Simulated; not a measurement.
# K2YbAlF6, a composed functional +U: a self-consistent calculation at fixed positions

Program: an electronic-structure code (development build), plane waves with its own PAW datasets. The cell is a known structure type with other elements put in, at an estimated volume. It was generated, and needn't be a real material.

## Input

Lengths are in Å, energies in eV and positions fractional. Keys for the starting density, mixing and convergence are left out.

```yaml
crystal:
  lattice:
    - [0.0, 4.049695, 4.049695]
    - [4.049695, 0.0, 4.049695]
    - [4.049695, 4.049695, 0.0]
  atoms:
    - { symbol: K, position: [0.25, 0.25, 0.25] }
    - { symbol: K, position: [0.75, 0.75, 0.75] }
    - { symbol: Yb, position: [0.5, 0.5, 0.5], spin: 1.0 }
    - { symbol: Al, position: [0.0, 0.0, 0.0] }
    - { symbol: F, position: [0.7775, 0.2225, 0.2225] }
    - { symbol: F, position: [0.2225, 0.7775, 0.2225] }
    - { symbol: F, position: [0.2225, 0.7775, 0.7775] }
    - { symbol: F, position: [0.7775, 0.2225, 0.7775] }
    - { symbol: F, position: [0.2225, 0.2225, 0.7775] }
    - { symbol: F, position: [0.7775, 0.7775, 0.2225] }
kpoints:
  mp_grid: { grid: [4, 4, 4], shift: [0.0, 0.0, 0.0] }
magnetization:
  spin_polarized: true
scf:
  occupations: { method: methfessel_paxton, width: 0.0504 }
hamiltonian:
  pseudopotentials: { kind: paw }
  xc:
    exchange: { pbe: { weight: 1.0, kappa: 1.29, mu: 0.1413 } }
    correlation: lyp
  hubbard: { sites: [{ species: Yb, l: f, u_eff: 6.42 }], projectors: atomic }
basis:
  ecutwfc: 420
```

## Result

- Free energy: -22076.7458 eV per cell, -2207.6746 eV per atom (its zero depends on the PAW datasets)
- Energy extrapolated to zero smearing: -22076.7455 eV per cell
- Valence electrons: 87
- k-points at the start of the run: 8
- Spin: collinear, with every site's spin moment under 0.01 μB

Electrons near each atom are the smooth valence density's integral over a sphere (radii in Å: K 1.40, Yb 1.40, Al 1.40, F 0.96). The spheres may overlap, only waves up to 11 Å⁻¹ are summed, and the values aren't ionic charges.

| Atom | Electrons |
|---|---|
| K 1 | 7.90 |
| K 2 | 7.90 |
| Yb 3 | 22.40 |
| Al 4 | 4.85 |
| F 5 | 6.79 |
| F 6 | 6.79 |
| F 7 | 6.79 |
| F 8 | 6.79 |
| F 9 | 6.79 |
| F 10 | 6.79 |

Eigenvalues of the Hubbard occupation matrices (spin up; spin down):

- Yb 3 4f: 1.00 1.00 1.00 1.00 1.00 1.00 1.00; 1.00 1.00 1.00 1.00 1.00 1.00 1.00

Long-wave Fourier components of the smooth valence density, as its integral over the cell times exp(-iG·r), in electrons:

| h k l | d, Å | Re | Im |
|---|---|---|---|
| 0 0 1 | 4.676 | -12.1 | 0.00 |
| 0 1 0 | 4.676 | -12.1 | 0.00 |
| 1 0 0 | 4.676 | -12.1 | 0.00 |
| 1 1 1 | 4.676 | -12.1 | 0.00 |
| 0 1 1 | 4.050 | 20.6 | 0.00 |
| 1 0 1 | 4.050 | 20.6 | 0.00 |
| 1 1 0 | 4.050 | 20.6 | 0.00 |
| 1 2 1 | 2.864 | 16.7 | 0.00 |
| 2 1 1 | 2.864 | 16.7 | 0.00 |
| 0 1 -1 | 2.864 | 16.7 | 0.00 |
| 1 0 -1 | 2.864 | 16.7 | 0.00 |
| 1 1 2 | 2.864 | 16.7 | 0.00 |
| 1 -1 0 | 2.864 | 16.7 | 0.00 |
| 0 1 2 | 2.442 | -15.9 | 0.00 |

This state isn't known to be the ground state.
